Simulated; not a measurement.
# Tm2Cs2Cd2Se6, PBE: a self-consistent calculation at fixed positions

Program: an electronic-structure code (development build), plane waves with its own PAW datasets. The cell is a known structure type with other elements put in, then strained and with its atoms displaced. It was generated, and needn't be a real material.

## Input

Lengths are in Å, energies in eV and positions fractional. Keys for the starting density, mixing and convergence are left out.

```yaml
crystal:
  lattice:
    - [4.207001, 0.068442, 0.04345]
    - [1.975815, -8.023884, -0.089504]
    - [-0.113522, -0.155772, -11.25158]
  atoms:
    - { symbol: Tm, position: [0.967855, 0.004595, 0.007865] }
    - { symbol: Tm, position: [0.968491, 0.001599, 0.506758] }
    - { symbol: Cs, position: [0.766167, 0.523554, 0.759572] }
    - { symbol: Cs, position: [0.285106, 0.471645, 0.226499] }
    - { symbol: Cd, position: [0.469078, 0.103547, 0.736133] }
    - { symbol: Cd, position: [0.567461, 0.910112, 0.265051] }
    - { symbol: Se, position: [0.380958, 0.262316, 0.959813] }
    - { symbol: Se, position: [0.620699, 0.775047, 0.444972] }
    - { symbol: Se, position: [0.601257, 0.791467, 0.04655] }
    - { symbol: Se, position: [0.398959, 0.257152, 0.550107] }
    - { symbol: Se, position: [0.074, 0.891815, 0.76786] }
    - { symbol: Se, position: [0.877773, 0.142074, 0.250514] }
kpoints:
  mp_grid: { grid: [5, 3, 2], shift: [0.5, 0.5, 0.5] }
magnetization:
  spin_polarized: false
scf:
  occupations: { method: gaussian, width: 0.1198 }
  lower_state_search: "off"
hamiltonian:
  pseudopotentials: { kind: paw }
  xc: pbe
basis:
  ecutwfc: 420
```

## Result

- Free energy: -86500.7243 eV per cell, -7208.3937 eV per atom (its zero depends on the PAW datasets)
- Energy extrapolated to zero smearing: -86500.5732 eV per cell
- Valence electrons: 200
- k-points at the start of the run: 15
- Spin: not polarised

Electrons near each atom are the smooth valence density's integral over a sphere (radii in Å: Tm 1.40, Cs 1.40, Cd 1.40, Se 1.40). The spheres may overlap, only waves up to 11 Å⁻¹ are summed, and the values aren't ionic charges.

| Atom | Electrons |
|---|---|
| Tm 1 | 20.84 |
| Tm 2 | 20.80 |
| Cs 3 | 6.70 |
| Cs 4 | 6.71 |
| Cd 5 | 18.83 |
| Cd 6 | 18.99 |
| Se 7 | 14.96 |
| Se 8 | 15.24 |
| Se 9 | 15.08 |
| Se 10 | 15.07 |
| Se 11 | 15.04 |
| Se 12 | 15.05 |

Long-wave Fourier components of the smooth valence density, as its integral over the cell times exp(-iG·r), in electrons:

| h k l | d, Å | Re | Im |
|---|---|---|---|
| 0 0 1 | 11.247 | 0.42 | -1.22 |
| 0 1 0 | 8.053 | 84.3 | -5.34 |
| 0 1 1 | 6.633 | 13.1 | -1.04 |
| 0 1 -1 | 6.465 | -16.8 | 1.65 |
| 0 0 2 | 5.623 | 12.0 | -1.51 |
| 0 1 2 | 4.670 | -2.47 | 0.73 |
| 0 1 -2 | 4.553 | 14.1 | 1.84 |
| 1 0 0 | 4.100 | -13.7 | 14.1 |
| 1 1 0 | 4.037 | -5.16 | 17.4 |
| 0 2 0 | 4.026 | 7.16 | 11.4 |
| 1 0 -1 | 3.885 | -21.1 | -6.45 |
| 0 2 1 | 3.824 | 10.1 | 7.04 |
| 1 0 1 | 3.820 | 27.7 | -0.58 |
| 1 1 -1 | 3.815 | 18.0 | -2.46 |

This state isn't known to be the ground state.
